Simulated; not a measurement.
# Sr2CuO2Cl2, r2SCAN with spin-orbit coupling: a self-consistent calculation at fixed positions

Program: an electronic-structure code (development build), plane waves with its own PAW datasets. The cell is strained, with displaced atoms. It was generated, and needn't be a real material.

## Input

Lengths are in Å, energies in eV and positions fractional. Keys for the starting density, mixing and convergence are left out.

```yaml
crystal:
  lattice:
    - [-0.018801, 4.053665, 0.005183]
    - [4.077189, -0.018801, 0.012459]
    - [2.004719, 2.00725, -7.979022]
  atoms:
    - { symbol: Sr, position: [0.385455, 0.377652, 0.225182] }
    - { symbol: Sr, position: [0.601655, 0.57752, 0.805189] }
    - { symbol: Cu, position: [0.998739, 0.032868, 0.002899], spin: 1, spin_axis: [0.23673, 0.23703, -0.94222] }
    - { symbol: O, position: [0.50161, 0.017876, 0.984776] }
    - { symbol: O, position: [0.01854, 0.544204, 0.001635] }
    - { symbol: Cl, position: [0.155341, 0.150593, 0.631733] }
    - { symbol: Cl, position: [0.840888, 0.820599, 0.356785] }
kpoints:
  mp_grid: { grid: [5, 5, 3], shift: [0.5, 0.0, 0.0] }
magnetization:
  noncollinear: true
  spin_orbit: true
scf:
  occupations: { method: fermi_dirac }
hamiltonian:
  pseudopotentials: { kind: paw_fr }
  xc: r2scan
basis:
  ecutwfc: 500
```

## Result

- Free energy: -17045.4452 eV per cell, -2435.0636 eV per atom (its zero depends on the PAW datasets)
- Energy extrapolated to zero smearing: -17045.4297 eV per cell
- Valence electrons: 65
- k-points at the start of the run: 75
- Spin: spinor wavefunctions
- Total spin moment of the cell: about (0.0, 0.0, 0.0) μB

Electrons near each atom are the smooth valence density's integral over a sphere (radii in Å: Sr 1.40, Cu 1.40, O 0.95, Cl 1.28). The spheres may overlap, only waves up to 11 Å⁻¹ are summed, and the values aren't ionic charges. The spin moments are the program's own, under a smooth weight round each atom that overlaps its neighbours', so an atom can show some of a neighbour's spin and they needn't add up to the total.

| Atom | Electrons | Spin moment (x, y, z), μB |
|---|---|---|
| Sr 1 | 7.99 | 0.00, 0.00, 0.00 |
| Sr 2 | 8.08 | 0.00, 0.00, 0.00 |
| Cu 3 | 18.67 | 0.00, 0.00, -0.01 |
| O 4 | 5.67 | 0.00, 0.00, 0.00 |
| O 5 | 5.66 | 0.00, 0.00, 0.00 |
| Cl 6 | 6.25 | 0.00, 0.00, 0.00 |
| Cl 7 | 6.26 | 0.00, 0.00, 0.00 |

Long-wave Fourier components of the smooth valence density, as the integral over the cell of the density times exp(-iG·r), in electrons:

| h k l | d, Å | Re | Im |
|---|---|---|---|
| 0 0 1 | 7.988 | 25.8 | -0.48 |
| 0 0 2 | 3.994 | 14.4 | 2.20 |
| 0 1 0 | 3.956 | 11.0 | -3.38 |
| 0 1 1 | 3.945 | 9.52 | -2.19 |
| 1 0 0 | 3.932 | 11.8 | -0.73 |
| 1 0 1 | 3.927 | 8.88 | -0.62 |
| 0 1 -1 | 3.247 | 10.5 | -2.06 |
| 1 0 -1 | 3.229 | 11.2 | 1.20 |
| 0 1 2 | 3.228 | 11.7 | -3.27 |
| 1 0 2 | 3.221 | 11.5 | -3.17 |
| 1 -1 0 | 2.888 | 20.6 | 0.46 |
| 1 1 1 | 2.861 | 20.4 | 0.43 |
| 1 -1 1 | 2.718 | 3.49 | 0.93 |
| 1 -1 -1 | 2.714 | 3.03 | 2.86 |

This state isn't known to be the ground state.
